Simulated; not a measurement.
# SnAg2S4Ba, a composed functional: a self-consistent calculation at fixed positions

Program: an electronic-structure code (development build), plane waves with its own PAW datasets. The cell is a known structure type with other elements put in, at an estimated volume. It was generated, and needn't be a real material.

## Input

Lengths are in Å, energies in eV and positions fractional. Keys for the starting density, mixing and convergence are left out.

```yaml
crystal:
  lattice:
    - [-3.472628, 3.472628, 4.077337]
    - [3.472628, -3.472628, 4.077337]
    - [3.472628, 3.472628, -4.077337]
  atoms:
    - { symbol: Sn, position: [0.5, 0.5, 0.0] }
    - { symbol: Ag, position: [0.75, 0.25, 0.5] }
    - { symbol: Ag, position: [0.25, 0.75, 0.5] }
    - { symbol: S, position: [0.5323, 0.5323, 0.3766] }
    - { symbol: S, position: [0.4677, 0.8443, 0.0] }
    - { symbol: S, position: [0.1557, 0.1557, 0.6234] }
    - { symbol: S, position: [0.8443, 0.4677, 0.0] }
    - { symbol: Ba, position: [0.0, 0.0, 0.0] }
kpoints:
  mp_grid: { grid: [4, 4, 4], shift: [0.0, 0.0, 0.0] }
magnetization:
  spin_polarized: false
scf:
  occupations: { method: fermi_dirac, width: 0.017 }
  lower_state_search: "off"
hamiltonian:
  pseudopotentials: { kind: paw }
  xc:
    exchange: { pbe: { weight: 1.0, kappa: 1.249, mu: 0.1848 } }
    correlation: { pbe: { weight: 1.0, beta: 0.0344 } }
basis:
  ecutwfc: 420
```

## Result

- Free energy: -30731.5745 eV per cell, -3841.4468 eV per atom (its zero depends on the PAW datasets)
- Energy extrapolated to zero smearing: -30731.5745 eV per cell
- Valence electrons: 86
- k-points at the start of the run: 13
- Spin: not polarised

Electrons near each atom are the smooth valence density's integral over a sphere (radii in Å: Sn 1.40, Ag 1.40, S 1.32, Ba 1.40). The spheres may overlap, only waves up to 11 Å⁻¹ are summed, and the values aren't ionic charges.

| Atom | Electrons |
|---|---|
| Sn 1 | 12.88 |
| Ag 2 | 17.97 |
| Ag 3 | 17.97 |
| S 4 | 5.48 |
| S 5 | 5.48 |
| S 6 | 5.48 |
| S 7 | 5.48 |
| Ba 8 | 7.32 |

Long-wave Fourier components of the smooth valence density, as the integral over the cell of the density times exp(-iG·r), in electrons:

| h k l | d, Å | Re | Im |
|---|---|---|---|
| 0 1 0 | 5.287 | -8.59 | 0.00 |
| 0 1 -1 | 5.287 | -8.59 | 0.00 |
| 1 0 0 | 5.287 | -8.59 | 0.00 |
| 1 0 -1 | 5.287 | -8.59 | 0.00 |
| 0 0 1 | 4.911 | -12.4 | 0.00 |
| 1 -1 0 | 4.911 | -12.4 | 0.00 |
| 1 1 -1 | 4.077 | -20.7 | 0.00 |
| 1 -1 1 | 3.473 | 31.7 | 0.00 |
| 1 -1 -1 | 3.473 | 31.7 | 0.00 |
| 0 2 -1 | 3.137 | 37.5 | 9.13 |
| 1 1 0 | 3.137 | 37.5 | -9.13 |
| 1 1 -2 | 3.137 | 37.5 | -9.13 |
| 2 0 -1 | 3.137 | 37.5 | 9.13 |
| 0 1 1 | 2.903 | -3.14 | 5.53 |

This state isn't known to be the ground state.
